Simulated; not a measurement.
# O10La3Re2, PBE: a self-consistent calculation at fixed positions

Program: an electronic-structure code (development build), plane waves with its own PAW datasets. The cell is disordered. It was generated, and needn't be a real material.

## Input

Lengths are in Å, energies in eV and positions fractional. Keys for the starting density, mixing and convergence are left out.

```yaml
crystal:
  lattice:
    - [6.282642, -1.788177, -0.509936]
    - [-0.03052, 5.537104, -1.142715]
    - [-0.646484, 0.19574, 6.220793]
  atoms:
    - { symbol: O, position: [0.114085, 0.917155, 0.093694] }
    - { symbol: O, position: [0.868617, 0.72323, 0.10732] }
    - { symbol: O, position: [0.759358, 0.972333, 0.127336] }
    - { symbol: O, position: [0.368501, 0.131547, 0.868971] }
    - { symbol: La, position: [0.287489, 0.549511, 0.036683] }
    - { symbol: La, position: [0.041685, 0.238763, 0.491983] }
    - { symbol: O, position: [0.674778, 0.648073, 0.29821] }
    - { symbol: O, position: [0.731337, 0.228306, 0.991527] }
    - { symbol: O, position: [0.551899, 0.444318, 0.79672] }
    - { symbol: O, position: [0.840596, 0.468245, 0.22938] }
    - { symbol: La, position: [0.505952, 0.174809, 0.3261] }
    - { symbol: Re, position: [0.82326, 0.901924, 0.784939] }
    - { symbol: Re, position: [0.173887, 0.773516, 0.470013] }
    - { symbol: O, position: [0.158618, 0.861681, 0.828952] }
    - { symbol: O, position: [0.504211, 0.978647, 0.687668] }
kpoints:
  mp_grid: { grid: [3, 4, 3], shift: [0.5, 0.0, 0.0] }
magnetization:
  spin_polarized: false
scf:
  occupations: { method: fermi_dirac }
  lower_state_search: "off"
hamiltonian:
  pseudopotentials: { kind: paw }
  xc: pbe
basis:
  ecutwfc: 420
```

## Result

- Free energy: -46131.3498 eV per cell, -3075.4233 eV per atom (its zero depends on the PAW datasets)
- Energy extrapolated to zero smearing: -46131.1753 eV per cell
- Valence electrons: 123
- k-points at the start of the run: 19
- Spin: not polarised

Electrons near each atom are the smooth valence density's integral over a sphere (radii in Å: O 0.95, La 1.40, Re 1.40). The spheres may overlap, only waves up to 11 Å⁻¹ are summed, and the values aren't ionic charges.

| Atom | Electrons |
|---|---|
| O 1 | 5.54 |
| O 2 | 5.44 |
| O 3 | 5.51 |
| O 4 | 5.43 |
| La 5 | 8.22 |
| La 6 | 8.35 |
| O 7 | 5.46 |
| O 8 | 5.39 |
| O 9 | 5.37 |
| O 10 | 5.51 |
| La 11 | 8.23 |
| Re 12 | 13.15 |
| Re 13 | 13.46 |
| O 14 | 5.57 |
| O 15 | 5.48 |

Long-wave Fourier components of the smooth valence density, as the integral over the cell of the density times exp(-iG·r), in electrons:

| h k l | d, Å | Re | Im |
|---|---|---|---|
| 1 0 0 | 6.147 | 5.61 | 4.48 |
| 0 0 1 | 5.986 | 9.38 | -1.07 |
| 0 1 0 | 5.319 | 17.1 | 12.8 |
| 1 0 -1 | 4.919 | -7.48 | 16.3 |
| 1 -1 0 | 4.789 | -0.50 | -15.1 |
| 0 1 -1 | 4.523 | 0.74 | -14.8 |
| 1 0 1 | 3.852 | 2.77 | 5.10 |
| 1 -1 1 | 3.775 | 4.86 | 4.50 |
| 1 -1 -1 | 3.705 | 13.2 | -7.11 |
| 0 1 1 | 3.590 | 2.19 | 13.0 |
| 1 1 0 | 3.536 | 8.49 | 14.1 |
| 1 1 -1 | 3.525 | 9.87 | 9.03 |
| 2 -1 0 | 3.089 | -6.52 | 15.6 |
| 2 0 0 | 3.074 | -12.8 | -3.68 |

This state isn't known to be the ground state.
